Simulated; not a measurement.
# Ba2Ti2O6, PBE +U: a self-consistent calculation at fixed positions

Program: an electronic-structure code (development build), plane waves with its own PAW datasets. The cell matches entry 9016152 of the Crystallography Open Database, at 0.964 times its volume per atom.

## Input

Lengths are in Å, energies in eV and positions fractional. Keys for the starting density, mixing and convergence are left out.

```yaml
crystal:
  lattice:
    - [7.91120816, 0.0, 0.0]
    - [0.01125177, 3.95558432, 0.0]
    - [0.01125177, 0.01122213, 3.95557444]
  atoms:
    - { symbol: Ba, position: [0.0, 0.0, 0.0] }
    - { symbol: Ba, position: [0.5, 0.0, 0.0] }
    - { symbol: Ti, position: [0.24225, 0.4845, 0.4845] }
    - { symbol: Ti, position: [0.74225, 0.4845, 0.4845] }
    - { symbol: O, position: [0.2543, 0.5086, 0.0175] }
    - { symbol: O, position: [0.7543, 0.5086, 0.0175] }
    - { symbol: O, position: [0.00875, 0.5086, 0.5086] }
    - { symbol: O, position: [0.50875, 0.5086, 0.5086] }
    - { symbol: O, position: [0.2543, 0.0175, 0.5086] }
    - { symbol: O, position: [0.7543, 0.0175, 0.5086] }
kpoints:
  mp_grid: { grid: [3, 5, 5], shift: [0.5, 0.0, 0.0] }
magnetization:
  spin_polarized: false
scf:
  occupations: { method: fermi_dirac, width: 0.0591 }
hamiltonian:
  pseudopotentials: { kind: paw }
  xc: pbe
  hubbard:
    projectors: all-electron-ortho-atomic
    sites: [{ species: Ti, l: d, u_eff: 2.31 }]
basis:
  ecutwfc: 420
```

## Result

- Free energy: -20314.8086 eV per cell, -2031.4809 eV per atom (its zero depends on the PAW datasets)
- Energy extrapolated to zero smearing: -20314.8086 eV per cell
- Valence electrons: 80
- k-points at the start of the run: 24
- Spin: not polarised

Electrons near each atom are the smooth valence density's integral over a sphere (radii in Å: Ba 1.40, Ti 1.40, O 0.95). The spheres may overlap, only waves up to 11 Å⁻¹ are summed, and the values aren't ionic charges.

| Atom | Electrons |
|---|---|
| Ba 1 | 7.48 |
| Ba 2 | 7.48 |
| Ti 3 | 12.11 |
| Ti 4 | 12.11 |
| O 5 | 5.76 |
| O 6 | 5.76 |
| O 7 | 5.76 |
| O 8 | 5.76 |
| O 9 | 5.76 |
| O 10 | 5.76 |

Eigenvalues of the Hubbard occupation matrices (for one spin):

- Ti 3 3d: 0.19 0.20 0.20 0.29 0.29
- Ti 4 3d: 0.19 0.20 0.20 0.29 0.29

Long-wave Fourier components of the smooth valence density, as its integral over the cell times exp(-iG·r), in electrons:

| h k l | d, Å | Re | Im |
|---|---|---|---|
| 2 0 0 | 3.956 | -17.0 | -1.73 |
| 0 0 1 | 3.956 | -17.0 | -1.73 |
| 0 1 0 | 3.956 | -17.0 | -1.73 |
| 0 1 1 | 2.801 | 10.8 | 4.61 |
| 2 0 1 | 2.801 | 10.8 | 4.61 |
| 2 1 0 | 2.801 | 10.8 | 4.61 |
| 2 0 -1 | 2.793 | 10.8 | 0.00 |
| 2 -1 0 | 2.793 | 10.8 | 0.00 |
| 0 1 -1 | 2.793 | 10.8 | 0.00 |
| 2 1 1 | 2.290 | 13.9 | -8.05 |
| 2 -1 -1 | 2.282 | 13.8 | 2.69 |
| 2 1 -1 | 2.282 | 13.8 | -2.69 |
| 2 -1 1 | 2.282 | 13.8 | -2.69 |
| 4 0 0 | 1.978 | 28.8 | -0.85 |

This state isn't known to be the ground state.
